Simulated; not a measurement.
# Sb4La3Pt7, PBE: a self-consistent calculation at fixed positions

Program: an electronic-structure code (development build), plane waves with its own PAW datasets. The cell is a known structure type with other elements put in, at an estimated volume. It was generated, and needn't be a real material.

## Input

Lengths are in Å, energies in eV and positions fractional. Keys for the starting density, mixing and convergence are left out.

```yaml
crystal:
  lattice:
    - [0.0, 4.384989, 0.0]
    - [8.396135, -2.192494, 0.0]
    - [-1.831532, 2.192494, -8.229223]
  atoms:
    - { symbol: Sb, position: [0.3629, 0.1342, 0.4084] }
    - { symbol: Sb, position: [0.6371, 0.8658, 0.5916] }
    - { symbol: La, position: [0.174, 0.6627, 0.3147] }
    - { symbol: La, position: [0.826, 0.3373, 0.6853] }
    - { symbol: La, position: [0.5, 0.0, 0.0] }
    - { symbol: Pt, position: [0.1703, 0.0656, 0.725] }
    - { symbol: Pt, position: [0.8297, 0.9344, 0.275] }
    - { symbol: Pt, position: [0.37658, 0.60016, 0.847] }
    - { symbol: Pt, position: [0.62342, 0.39984, 0.153] }
    - { symbol: Pt, position: [0.01363, 0.70966, 0.6824] }
    - { symbol: Pt, position: [0.98637, 0.29034, 0.3176] }
    - { symbol: Pt, position: [0.5, 0.5, 0.5] }
    - { symbol: Sb, position: [0.1714, 0.3171, 0.9743] }
    - { symbol: Sb, position: [0.8286, 0.6829, 0.0257] }
kpoints:
  mp_grid: { grid: [4, 3, 3], shift: [0.0, 0.0, 0.0] }
magnetization:
  spin_polarized: false
scf:
  occupations: { method: fermi_dirac }
  lower_state_search: "off"
hamiltonian:
  pseudopotentials: { kind: paw }
  xc: pbe
basis:
  ecutwfc: 420
```

## Result

- Free energy: -132361.9624 eV per cell, -9454.4259 eV per atom (its zero depends on the PAW datasets)
- Energy extrapolated to zero smearing: -132361.8311 eV per cell
- Valence electrons: 219
- k-points at the start of the run: 19
- Spin: not polarised

Electrons near each atom are the smooth valence density's integral over a sphere (radii in Å: Sb 1.40, La 1.40, Pt 1.40). The spheres may overlap, only waves up to 11 Å⁻¹ are summed, and the values aren't ionic charges.

| Atom | Electrons |
|---|---|
| Sb 1 | 13.18 |
| Sb 2 | 13.18 |
| La 3 | 8.26 |
| La 4 | 8.26 |
| La 5 | 8.16 |
| Pt 6 | 17.02 |
| Pt 7 | 17.02 |
| Pt 8 | 17.06 |
| Pt 9 | 17.06 |
| Pt 10 | 16.99 |
| Pt 11 | 16.99 |
| Pt 12 | 16.89 |
| Sb 13 | 13.29 |
| Sb 14 | 13.29 |

Long-wave Fourier components of the smooth valence density, as its integral over the cell times exp(-iG·r), in electrons:

| h k l | d, Å | Re | Im |
|---|---|---|---|
| 0 0 1 | 8.229 | -10.6 | 0.00 |
| 0 1 0 | 8.196 | -14.9 | 0.00 |
| 0 1 -1 | 6.564 | 11.3 | 0.00 |
| 0 1 1 | 5.263 | -36.7 | 0.00 |
| 1 0 0 | 4.159 | 2.89 | 0.00 |
| 1 -1 1 | 4.159 | 2.89 | 0.00 |
| 0 0 2 | 4.115 | -12.3 | 0.00 |
| 0 2 0 | 4.098 | 0.13 | 0.00 |
| 1 0 1 | 4.048 | 28.6 | 0.00 |
| 1 -1 0 | 4.048 | 28.6 | 0.00 |
| 0 1 -2 | 4.047 | -32.4 | 0.00 |
| 0 2 -1 | 4.035 | -34.3 | 0.00 |
| 1 0 -1 | 3.448 | -20.2 | 0.00 |
| 1 -1 2 | 3.448 | -20.2 | 0.00 |

This state isn't known to be the ground state.
